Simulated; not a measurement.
# Y2Pd4Sn2, PBE: a self-consistent calculation at fixed positions

Program: an electronic-structure code (development build), plane waves with its own PAW datasets. The cell is strained, with displaced atoms. It was generated, and needn't be a real material.

## Input

Lengths are in Å, energies in eV and positions fractional. Keys for the starting density, mixing and convergence are left out.

```yaml
crystal:
  lattice:
    - [-3.39925, -0.147965, 3.362981]
    - [3.548139, 0.013459, 3.51187]
    - [0.161425, 6.715003, -0.134506]
  atoms:
    - { symbol: "Y", position: [0.001107, 0.036494, 0.48637] }
    - { symbol: "Y", position: [0.497732, 0.507374, 0.996239] }
    - { symbol: Pd, position: [0.96425, 0.495202, 0.273856] }
    - { symbol: Pd, position: [0.524897, 0.0045, 0.753723] }
    - { symbol: Pd, position: [0.993445, 0.51386, 0.75877] }
    - { symbol: Pd, position: [0.490582, 0.048731, 0.272322] }
    - { symbol: Sn, position: [0.018905, 0.977355, 0.991214] }
    - { symbol: Sn, position: [0.518033, 0.482705, 0.489031] }
kpoints:
  mp_grid: { grid: [4, 4, 3], shift: [0.5, 0.5, 0.5] }
magnetization:
  spin_polarized: false
scf:
  occupations: { method: fermi_dirac }
  lower_state_search: "off"
hamiltonian:
  pseudopotentials: { kind: paw }
  xc: pbe
basis:
  ecutwfc: 420
```

## Result

- Free energy: -47643.4688 eV per cell, -5955.4336 eV per atom (its zero depends on the PAW datasets)
- Energy extrapolated to zero smearing: -47643.4227 eV per cell
- Valence electrons: 122
- k-points at the start of the run: 24
- Spin: not polarised

Electrons near each atom are the smooth valence density's integral over a sphere (radii in Å: Y 1.40, Pd 1.40, Sn 1.40). The spheres may overlap, only waves up to 11 Å⁻¹ are summed, and the values aren't ionic charges.

| Atom | Electrons |
|---|---|
| Y 1 | 8.99 |
| Y 2 | 8.92 |
| Pd 3 | 17.36 |
| Pd 4 | 17.28 |
| Pd 5 | 17.30 |
| Pd 6 | 17.37 |
| Sn 7 | 12.26 |
| Sn 8 | 12.34 |

Long-wave Fourier components of the smooth valence density, as the integral over the cell of the density times exp(-iG·r), in electrons:

| h k l | d, Å | Re | Im |
|---|---|---|---|
| 0 0 1 | 6.705 | -3.42 | -0.41 |
| 0 1 0 | 4.992 | -0.88 | -5.28 |
| 1 0 0 | 4.774 | -0.17 | 5.22 |
| 0 1 1 | 4.014 | 0.28 | 6.28 |
| 1 0 -1 | 4.008 | 6.79 | -3.58 |
| 0 1 -1 | 3.994 | 11.8 | 3.93 |
| 1 0 1 | 3.780 | 6.07 | -1.61 |
| 1 -1 0 | 3.468 | -20.7 | -9.80 |
| 1 1 0 | 3.433 | -20.3 | 1.41 |
| 0 0 2 | 3.353 | -20.1 | 12.8 |
| 1 -1 -1 | 3.143 | 9.02 | 1.19 |
| 1 1 -1 | 3.108 | 5.57 | 2.67 |
| 1 -1 1 | 3.021 | -3.96 | -1.77 |
| 1 1 1 | 3.006 | -0.39 | 0.23 |

This state isn't known to be the ground state.
